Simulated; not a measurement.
# O6Ti2La2, r2SCAN: a self-consistent calculation at fixed positions

Program: an electronic-structure code (development build), plane waves with its own PAW datasets. The cell matches entry 4124868 of the Crystallography Open Database, at 0.994 times its volume per atom.

## Input

Lengths are in Å, energies in eV and positions fractional. Keys for the starting density, mixing and convergence are left out.

```yaml
crystal:
  lattice:
    - [3.91211959, 0.0, 0.0]
    - [0.0, 3.91211959, 0.0]
    - [0.0, 0.0, 7.82423918]
  atoms:
    - { symbol: O, position: [0.5, 0.5, 0.0] }
    - { symbol: O, position: [0.5, 0.5, 0.5] }
    - { symbol: O, position: [0.0, 0.5, 0.25] }
    - { symbol: O, position: [0.0, 0.5, 0.75] }
    - { symbol: O, position: [0.5, 0.0, 0.25] }
    - { symbol: O, position: [0.5, 0.0, 0.75] }
    - { symbol: Ti, position: [0.5, 0.5, 0.25], spin: 1.0 }
    - { symbol: Ti, position: [0.5, 0.5, 0.75], spin: -1.0 }
    - { symbol: La, position: [0.0, 0.0, 0.0] }
    - { symbol: La, position: [0.0, 0.0, 0.5] }
kpoints:
  mp_grid: { grid: [5, 5, 3], shift: [0.0, 0.0, 0.5] }
magnetization:
  spin_polarized: true
scf:
  occupations: { method: fermi_dirac }
hamiltonian:
  pseudopotentials: { kind: paw }
  xc: r2scan
basis:
  ecutwfc: 500
```

## Result

- Free energy: -20968.8126 eV per cell, -2096.8813 eV per atom (its zero depends on the PAW datasets)
- Energy extrapolated to zero smearing: -20968.7413 eV per cell
- Valence electrons: 82
- k-points at the start of the run: 12
- Spin: collinear
- Total spin moment of the cell: about -0.9 μB

Electrons near each atom are the smooth valence density's integral over a sphere (radii in Å: O 0.95, Ti 1.40, La 1.40). The spheres may overlap, only waves up to 11 Å⁻¹ are summed, and the values aren't ionic charges. The spin moments are the program's own, from other spheres that don't overlap.

| Atom | Electrons | Spin moment, μB |
|---|---|---|
| O 1 | 5.79 | 0.01 |
| O 2 | 5.79 | 0.01 |
| O 3 | 5.79 | 0.00 |
| O 4 | 5.79 | 0.00 |
| O 5 | 5.79 | 0.00 |
| O 6 | 5.79 | 0.00 |
| Ti 7 | 12.20 | -0.25 |
| Ti 8 | 12.20 | -0.25 |
| La 9 | 8.12 | -0.05 |
| La 10 | 8.12 | -0.05 |

Long-wave Fourier components of the smooth valence density, as its integral over the cell times exp(-iG·r), in electrons:

| h k l | d, Å | Re | Im |
|---|---|---|---|
| 0 0 2 | 3.912 | -16.1 | 0.00 |
| 0 1 0 | 3.912 | -16.1 | 0.00 |
| 1 0 0 | 3.912 | -16.1 | 0.00 |
| 0 1 2 | 2.766 | 11.9 | 0.00 |
| 0 1 -2 | 2.766 | 11.9 | 0.00 |
| 1 0 2 | 2.766 | 11.9 | 0.00 |
| 1 0 -2 | 2.766 | 11.9 | 0.00 |
| 1 1 0 | 2.766 | 11.9 | 0.00 |
| 1 -1 0 | 2.766 | 11.9 | 0.00 |
| 1 1 2 | 2.259 | 14.6 | 0.00 |
| 1 1 -2 | 2.259 | 14.6 | 0.00 |
| 1 -1 2 | 2.259 | 14.6 | 0.00 |
| 1 -1 -2 | 2.259 | 14.6 | 0.00 |
| 0 0 4 | 1.956 | 29.6 | 0.00 |

This state isn't known to be the ground state.
